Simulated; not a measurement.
# O2S2La2Cu2, PBE with on-site exact exchange: a self-consistent calculation at fixed positions

Program: an electronic-structure code (development build), plane waves with its own PAW datasets. The cell is strained, with displaced atoms. It was generated, and needn't be a real material.

## Input

Lengths are in Å, energies in eV and positions fractional. Keys for the starting density, mixing and convergence are left out.

```yaml
crystal:
  lattice:
    - [3.870375, -0.003254, -0.068761]
    - [-0.003254, 3.862169, -0.069657]
    - [-0.146554, -0.148463, 8.47115]
  atoms:
    - { symbol: O, position: [0.303419, 0.751613, 0.014532] }
    - { symbol: O, position: [0.700493, 0.209182, 0.991045] }
    - { symbol: S, position: [0.222628, 0.222655, 0.63983] }
    - { symbol: S, position: [0.788725, 0.785859, 0.319445] }
    - { symbol: La, position: [0.243344, 0.288534, 0.14858] }
    - { symbol: La, position: [0.797569, 0.746977, 0.862276] }
    - { symbol: Cu, position: [0.270289, 0.67831, 0.510074] }
    - { symbol: Cu, position: [0.755711, 0.302855, 0.47471] }
kpoints:
  mp_grid: { grid: [5, 5, 2], shift: [0.5, 0.5, 0.5] }
magnetization:
  spin_polarized: true
scf:
  occupations: { method: methfessel_paxton, width: 0.0147 }
hamiltonian:
  pseudopotentials: { kind: paw }
  xc: pbe
  hubbard:
    projectors: all-electron-ortho-atomic
    sites: [{ species: Cu, l: d, exx: { coeff: 0.23 } }]
basis:
  ecutwfc: 420
```

## Result

- Free energy: -28677.2941 eV per cell, -3584.6618 eV per atom (its zero depends on the PAW datasets)
- Energy extrapolated to zero smearing: -28677.2941 eV per cell
- Valence electrons: 84
- k-points at the start of the run: 25
- Spin: collinear, with every site's spin moment under 0.01 μB

Electrons near each atom are the smooth valence density's integral over a sphere (radii in Å: O 0.95, S 1.32, La 1.40, Cu 1.40). The spheres may overlap, only waves up to 11 Å⁻¹ are summed, and the values aren't ionic charges.

| Atom | Electrons |
|---|---|
| O 1 | 5.80 |
| O 2 | 5.80 |
| S 3 | 5.60 |
| S 4 | 5.50 |
| La 5 | 8.44 |
| La 6 | 8.48 |
| Cu 7 | 18.94 |
| Cu 8 | 18.89 |

Long-wave Fourier components of the smooth valence density, as the integral over the cell of the density times exp(-iG·r), in electrons:

| h k l | d, Å | Re | Im |
|---|---|---|---|
| 0 0 1 | 8.463 | -18.6 | -3.11 |
| 0 0 2 | 4.232 | 36.2 | 1.99 |
| 1 0 0 | 3.869 | -1.24 | -0.14 |
| 0 1 0 | 3.860 | -10.9 | -0.43 |
| 1 0 -1 | 3.566 | -1.62 | 0.41 |
| 0 1 -1 | 3.560 | 16.6 | 0.69 |
| 1 0 1 | 3.473 | -0.94 | 1.46 |
| 0 1 1 | 3.466 | 6.74 | 2.86 |
| 1 0 -2 | 2.906 | 14.3 | -2.48 |
| 0 1 -2 | 2.904 | -5.22 | -0.85 |
| 0 0 3 | 2.821 | -20.2 | -1.79 |
| 1 0 2 | 2.807 | -23.0 | 0.52 |
| 0 1 2 | 2.803 | -13.3 | -0.34 |
| 1 -1 0 | 2.736 | -22.3 | 4.54 |

This state isn't known to be the ground state.
